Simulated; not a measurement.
# Cu2H2Sm, PBE +U: a self-consistent calculation at fixed positions

Program: an electronic-structure code (development build), plane waves with its own PAW datasets. The cell is a known structure type with other elements put in, at an estimated volume. It was generated, and needn't be a real material.

## Input

Lengths are in Å, energies in eV and positions fractional. Keys for the starting density, mixing and convergence are left out.

```yaml
crystal:
  lattice:
    - [3.99129843, 0.0, 0.0]
    - [-1.99564972, 3.45656742, 0.0]
    - [0.0, 0.0, 4.0748372]
  atoms:
    - { symbol: Cu, position: [0.3333, 0.6667, 0.5], spin: 1.0 }
    - { symbol: Cu, position: [0.6666, 0.3333, 0.5], spin: 1.0 }
    - { symbol: H, position: [0.6667, 0.3333, 0.0], spin: 0.0 }
    - { symbol: H, position: [0.3334, 0.6667, 0.0], spin: 0.0 }
    - { symbol: Sm, position: [0.0, 0.0, 0.0], spin: 5.0 }
kpoints:
  mp_grid: { grid: [5, 5, 5], shift: [0.0, 0.0, 0.0] }
magnetization:
  spin_polarized: true
scf:
  occupations: { method: fermi_dirac }
hamiltonian:
  pseudopotentials: { kind: paw }
  xc: pbe
  hubbard:
    projectors: all-electron-ortho-atomic
    sites:
      - { species: Cu, l: d, u_eff: 2.98 }
      - { species: Sm, l: f, u_eff: 6.8 }
basis:
  ecutwfc: 420
```

## Result

- Free energy: -21525.3251 eV per cell, -4305.0650 eV per atom (its zero depends on the PAW datasets)
- Energy extrapolated to zero smearing: -21525.3037 eV per cell
- Valence electrons: 56
- k-points at the start of the run: 63 (the crystal's symmetry wasn't imposed)
- Spin: collinear
- Total spin moment of the cell: about 5.1 μB

Electrons near each atom are the smooth valence density's integral over a sphere (radii in Å: Cu 1.40, H 0.66, Sm 1.40). The spheres may overlap, only waves up to 11 Å⁻¹ are summed, and the values aren't ionic charges. The spin moments are the program's own, from other spheres that don't overlap.

| Atom | Electrons | Spin moment, μB |
|---|---|---|
| Cu 1 | 18.76 | -0.01 |
| Cu 2 | 18.76 | -0.01 |
| H 3 | 0.65 | -0.02 |
| H 4 | 0.65 | -0.02 |
| Sm 5 | 13.70 | 4.90 |

Long-wave Fourier components of the smooth valence density, as its integral over the cell times exp(-iG·r), in electrons:

| h k l | d, Å | Re | Im |
|---|---|---|---|
| 0 0 1 | 4.075 | -20.0 | 0.00 |
| 0 1 0 | 3.457 | -6.48 | 0.00 |
| 1 -1 0 | 3.457 | -6.49 | 0.00 |
| 1 0 0 | 3.457 | -6.49 | 0.00 |
| 0 1 1 | 2.636 | 20.5 | 0.00 |
| 0 1 -1 | 2.636 | 20.5 | 0.00 |
| 1 -1 1 | 2.636 | 20.5 | 0.00 |
| 1 -1 -1 | 2.636 | 20.5 | 0.00 |
| 1 0 1 | 2.636 | 20.5 | 0.00 |
| 1 0 -1 | 2.636 | 20.5 | 0.00 |
| 0 0 2 | 2.037 | 29.2 | 0.00 |
| 1 -2 0 | 1.996 | 28.7 | 0.01 |
| 1 1 0 | 1.996 | 28.7 | 0.01 |
| 2 -1 0 | 1.996 | 28.7 | 0.01 |

A later search on this cell and these settings reached a lower state, so the state above isn't the ground state. An open f shell has many self-consistent states, and a run often ends in a higher one.
